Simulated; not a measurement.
# Pt3W, a composed functional: a self-consistent calculation at fixed positions

Program: an electronic-structure code (development build), plane waves with its own PAW datasets. The cell is a known structure type with other elements put in, then strained and with its atoms displaced. It was generated, and needn't be a real material.

## Input

Lengths are in Å, energies in eV and positions fractional. Keys for the starting density, mixing and convergence are left out.

```yaml
crystal:
  lattice:
    - [4.144092, 0.045495, 0.039388]
    - [0.045495, 4.144133, 0.112516]
    - [0.039388, 0.112516, 3.934585]
  atoms:
    - { symbol: Pt, position: [0.978172, 0.449954, 0.514248] }
    - { symbol: Pt, position: [0.42626, 0.007567, 0.495068] }
    - { symbol: Pt, position: [0.401461, 0.489422, 0.097266] }
    - { symbol: W, position: [0.005532, 0.967467, 0.065093] }
kpoints:
  mp_grid: { grid: [4, 4, 5], shift: [0.0, 0.0, 0.0] }
magnetization:
  spin_polarized: false
scf:
  occupations: { method: fermi_dirac }
  lower_state_search: "off"
hamiltonian:
  pseudopotentials: { kind: paw }
  xc: { exchange: r2scan, correlation: pbe }
basis:
  ecutwfc: 500
```

## Result

- Free energy: -47997.9539 eV per cell, -11999.4885 eV per atom (its zero depends on the PAW datasets)
- Energy extrapolated to zero smearing: -47997.8870 eV per cell
- Valence electrons: 68
- k-points at the start of the run: 42
- Spin: not polarised

Electrons near each atom are the smooth valence density's integral over a sphere (radii in Å: Pt 1.40, W 1.40). The spheres may overlap, only waves up to 11 Å⁻¹ are summed, and the values aren't ionic charges.

| Atom | Electrons |
|---|---|
| Pt 1 | 17.22 |
| Pt 2 | 17.24 |
| Pt 3 | 17.31 |
| W 4 | 12.36 |

Long-wave Fourier components of the smooth valence density, as its integral over the cell times exp(-iG·r), in electrons:

| h k l | d, Å | Re | Im |
|---|---|---|---|
| 1 0 0 | 4.143 | -0.10 | -12.6 |
| 0 1 0 | 4.138 | -3.50 | -3.81 |
| 0 0 1 | 3.930 | -7.06 | -10.6 |
| 1 1 0 | 2.959 | -4.09 | -1.09 |
| 0 1 1 | 2.932 | -2.42 | 6.56 |
| 1 -1 0 | 2.897 | -3.83 | 0.56 |
| 1 0 1 | 2.878 | -5.44 | 1.29 |
| 1 0 -1 | 2.825 | 2.17 | -5.22 |
| 0 1 -1 | 2.774 | -3.26 | 2.30 |
| 1 1 1 | 2.426 | 29.5 | 6.08 |
| 1 -1 -1 | 2.361 | 23.9 | 11.5 |
| 1 1 -1 | 2.306 | 20.6 | 17.5 |
| 1 -1 1 | 2.304 | 26.4 | -1.45 |
| 2 0 0 | 2.071 | 16.9 | 13.3 |

This state isn't known to be the ground state.
